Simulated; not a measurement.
# Sn4Cu8Ba, a composed functional: a self-consistent calculation at fixed positions

Program: an electronic-structure code (development build), plane waves with its own PAW datasets. The cell is a known structure type with other elements put in, at an estimated volume. It was generated, and needn't be a real material.

## Input

Lengths are in Å, energies in eV and positions fractional. Keys for the starting density, mixing and convergence are left out.

```yaml
crystal:
  lattice:
    - [0.0, 0.0, 4.112084]
    - [5.403605, -5.403605, 2.056042]
    - [5.403605, 5.403605, -2.056042]
  atoms:
    - { symbol: Sn, position: [0.4259, 0.8085, 0.6603] }
    - { symbol: Sn, position: [0.2344, 0.3397, 0.8085] }
    - { symbol: Sn, position: [0.5741, 0.1915, 0.3397] }
    - { symbol: Sn, position: [0.7656, 0.6603, 0.1915] }
    - { symbol: Cu, position: [0.664, 0.5626, 0.8906] }
    - { symbol: Cu, position: [0.2266, 0.1094, 0.5626] }
    - { symbol: Cu, position: [0.336, 0.4374, 0.1094] }
    - { symbol: Cu, position: [0.7734, 0.8906, 0.4374] }
    - { symbol: Cu, position: [0.3651, 0.6503, 0.3805] }
    - { symbol: Cu, position: [0.0154, 0.6195, 0.6503] }
    - { symbol: Cu, position: [0.6349, 0.3497, 0.6195] }
    - { symbol: Cu, position: [0.9846, 0.3805, 0.3497] }
    - { symbol: Ba, position: [0.0, 0.0, 0.0] }
kpoints:
  mp_grid: { grid: [5, 3, 3], shift: [0.0, 0.5, 0.5] }
magnetization:
  spin_polarized: false
scf:
  occupations: { method: fermi_dirac }
  lower_state_search: "off"
hamiltonian:
  pseudopotentials: { kind: paw }
  xc: { exchange: { pbe: 0.56, rpw86: 0.44 }, correlation: pbe }
basis:
  ecutwfc: 420
```

## Result

- Free energy: -83257.7651 eV per cell, -6404.4435 eV per atom (its zero depends on the PAW datasets)
- Energy extrapolated to zero smearing: -83257.6767 eV per cell
- Valence electrons: 218
- k-points at the start of the run: 23
- Spin: not polarised

Electrons near each atom are the smooth valence density's integral over a sphere (radii in Å: Sn 1.40, Cu 1.40, Ba 1.40). The spheres may overlap, only waves up to 11 Å⁻¹ are summed, and the values aren't ionic charges.

| Atom | Electrons |
|---|---|
| Sn 1 | 12.62 |
| Sn 2 | 12.62 |
| Sn 3 | 12.62 |
| Sn 4 | 12.62 |
| Cu 5 | 18.67 |
| Cu 6 | 18.67 |
| Cu 7 | 18.67 |
| Cu 8 | 18.67 |
| Cu 9 | 18.71 |
| Cu 10 | 18.71 |
| Cu 11 | 18.71 |
| Cu 12 | 18.71 |
| Ba 13 | 7.31 |

Long-wave Fourier components of the smooth valence density, as its integral over the cell times exp(-iG·r), in electrons:

| h k l | d, Å | Re | Im |
|---|---|---|---|
| 0 0 1 | 7.642 | -49.5 | 0.00 |
| 0 1 0 | 7.642 | -49.5 | 0.00 |
| 0 1 1 | 5.404 | -21.9 | 0.00 |
| 0 1 -1 | 5.404 | -21.9 | 0.00 |
| 1 0 0 | 3.843 | -11.8 | 0.00 |
| 1 0 -1 | 3.843 | -11.8 | 0.00 |
| 1 1 0 | 3.843 | -11.8 | 0.00 |
| 1 1 -1 | 3.843 | -11.8 | 0.00 |
| 0 0 2 | 3.821 | 2.91 | 0.00 |
| 0 2 0 | 3.821 | 2.91 | 0.00 |
| 0 1 2 | 3.417 | 20.7 | 0.00 |
| 0 1 -2 | 3.417 | 30.3 | 0.00 |
| 0 2 1 | 3.417 | 30.3 | 0.00 |
| 0 2 -1 | 3.417 | 20.7 | 0.00 |

This state isn't known to be the ground state.
